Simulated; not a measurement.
# ONC2H6, r2SCAN: a self-consistent calculation at fixed positions

Program: an electronic-structure code (development build), plane waves with its own PAW datasets. The system is an isolated atom, molecule or cluster in a periodic box.

## Input

Lengths are in Å, energies in eV and positions fractional. Keys for the starting density, mixing and convergence are left out.

```yaml
crystal:
  lattice:
    - [11.59376, 0.0, 0.0]
    - [0.0, 9.910511, 0.0]
    - [0.0, 0.0, 10.329065]
  atoms:
    - { symbol: O, position: [0.528975914, 0.524378668, 0.609272514] }
    - { symbol: "N", position: [0.627566262, 0.475697519, 0.550651961], spin: 1.0 }
    - { symbol: C, position: [0.453568345, 0.566372857, 0.51329237] }
    - { symbol: C, position: [0.395260918, 0.445820292, 0.450111255] }
    - { symbol: H, position: [0.686225419, 0.464377655, 0.622628422] }
    - { symbol: H, position: [0.498245914, 0.625514351, 0.440318856] }
    - { symbol: H, position: [0.386306083, 0.629700319, 0.553851862] }
    - { symbol: H, position: [0.38127359, 0.370299681, 0.522215905] }
    - { symbol: H, position: [0.313774581, 0.475014239, 0.408170283] }
    - { symbol: H, position: [0.453071827, 0.403685008, 0.377371578] }
kpoints:
  mp_grid: { grid: [1, 1, 1], shift: [0.0, 0.0, 0.0] }
magnetization:
  spin_polarized: true
scf:
  occupations: { method: gaussian, width: 0.0168 }
hamiltonian:
  pseudopotentials: { kind: paw }
  xc: r2scan
basis:
  ecutwfc: 500
```

## Result

- Free energy: -1549.9417 eV per cell, -154.9942 eV per atom (its zero depends on the PAW datasets)
- Energy extrapolated to zero smearing: -1549.9417 eV per cell
- Valence electrons: 25
- k-points at the start of the run: 1
- Spin: collinear
- Total spin moment of the cell: about 1.0 μB

Electrons near each atom are the smooth valence density's integral over a sphere (radii in Å: O 0.95, N 1.02, C 1.06, H 0.66). The spheres may overlap, only waves up to 11 Å⁻¹ are summed, and the values aren't ionic charges. The spin moments are the program's own, from other spheres that don't overlap.

| Atom | Electrons | Spin moment, μB |
|---|---|---|
| O 1 | 6.00 | 0.16 |
| N 2 | 5.17 | 0.21 |
| C 3 | 4.91 | 0.00 |
| C 4 | 4.70 | 0.00 |
| H 5 | 0.99 | -0.01 |
| H 6 | 0.90 | 0.00 |
| H 7 | 0.90 | 0.00 |
| H 8 | 0.91 | 0.00 |
| H 9 | 0.89 | 0.00 |
| H 10 | 0.88 | 0.00 |

Long-wave Fourier components of the smooth valence density, as its integral over the cell times exp(-iG·r), in electrons:

| h k l | d, Å | Re | Im |
|---|---|---|---|
| 1 0 0 | 11.594 | -20.0 | -0.43 |
| 0 0 1 | 10.329 | -21.5 | 3.87 |
| 0 1 0 | 9.911 | -22.2 | 0.15 |
| 1 0 1 | 7.712 | 14.0 | -2.80 |
| 1 0 -1 | 7.712 | 20.3 | 4.06 |
| 1 1 0 | 7.533 | 17.7 | -0.98 |
| 1 -1 0 | 7.533 | 17.9 | 0.61 |
| 0 1 1 | 7.151 | 17.9 | -3.97 |
| 0 1 -1 | 7.151 | 20.1 | 3.62 |
| 1 1 1 | 6.087 | -11.1 | 4.73 |
| 1 1 -1 | 6.087 | -19.1 | -3.36 |
| 1 -1 1 | 6.087 | -13.2 | 1.94 |
| 1 -1 -1 | 6.087 | -17.3 | -3.51 |
| 2 0 0 | 5.797 | 9.38 | 1.02 |

This state isn't known to be the ground state.
